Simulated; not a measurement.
# MnF6Ti, r2SCAN: a self-consistent calculation at fixed positions

Program: an electronic-structure code (development build), plane waves with its own PAW datasets. The cell is a known structure type with other elements put in, at an estimated volume. It was generated, and needn't be a real material.

## Input

Lengths are in Å, energies in eV and positions fractional. Keys for the starting density, mixing and convergence are left out.

```yaml
crystal:
  lattice:
    - [4.94139707, 0.0, 0.0]
    - [-2.47069903, 4.27937711, 0.0]
    - [-2.47069903, 1.42645936, 4.35813982]
  atoms:
    - { symbol: Mn, position: [0.5, 0.5, 0.5] }
    - { symbol: F, position: [0.421, 0.981, 0.249] }
    - { symbol: F, position: [0.019, 0.191, 0.249] }
    - { symbol: F, position: [0.809, 0.579, 0.249] }
    - { symbol: F, position: [0.579, 0.019, 0.751] }
    - { symbol: F, position: [0.981, 0.809, 0.751] }
    - { symbol: F, position: [0.191, 0.421, 0.751] }
    - { symbol: Ti, position: [0.0, 0.0, 0.0] }
kpoints:
  mp_grid: { grid: [5, 5, 4], shift: [0.5, 0.5, 0.5] }
magnetization:
  spin_polarized: true
scf:
  occupations: { method: gaussian, width: 0.0659 }
hamiltonian:
  pseudopotentials: { kind: paw }
  xc: r2scan
basis:
  ecutwfc: 500
```

## Result

- Free energy: -11275.6628 eV per cell, -1409.4579 eV per atom (its zero depends on the PAW datasets)
- Energy extrapolated to zero smearing: -11275.6628 eV per cell
- Valence electrons: 69
- k-points at the start of the run: 50
- Spin: collinear
- Total spin moment of the cell: about 5.0 μB

Electrons near each atom are the smooth valence density's integral over a sphere (radii in Å: Mn 1.40, F 0.96, Ti 1.40). The spheres may overlap, only waves up to 11 Å⁻¹ are summed, and the values aren't ionic charges. The spin moments are the program's own, from other spheres that don't overlap.

| Atom | Electrons | Spin moment, μB |
|---|---|---|
| Mn 1 | 13.64 | 4.38 |
| F 2 | 6.75 | 0.02 |
| F 3 | 6.75 | 0.02 |
| F 4 | 6.75 | 0.02 |
| F 5 | 6.75 | 0.02 |
| F 6 | 6.75 | 0.02 |
| F 7 | 6.75 | 0.02 |
| Ti 8 | 12.28 | 0.02 |

Long-wave Fourier components of the smooth valence density, as its integral over the cell times exp(-iG·r), in electrons:

| h k l | d, Å | Re | Im |
|---|---|---|---|
| 0 0 1 | 4.358 | -2.98 | 0.00 |
| 1 0 0 | 4.067 | 2.68 | 0.00 |
| 0 1 0 | 4.067 | 2.68 | 0.00 |
| 1 -1 -1 | 4.067 | 2.68 | 0.00 |
| 1 -1 0 | 3.580 | 15.1 | 0.00 |
| 0 1 1 | 3.580 | 15.1 | 0.00 |
| 1 0 -1 | 3.580 | 15.1 | 0.00 |
| 1 0 1 | 2.598 | 19.1 | 0.00 |
| 0 1 -1 | 2.598 | 19.1 | 0.00 |
| 1 -1 -2 | 2.598 | 19.1 | 0.00 |
| 2 -1 -1 | 2.471 | 2.19 | 0.00 |
| 1 1 0 | 2.471 | 2.19 | 0.00 |
| 1 -2 -1 | 2.471 | 2.19 | 0.00 |
| 0 1 2 | 2.231 | -7.40 | 0.00 |

This state isn't known to be the ground state.
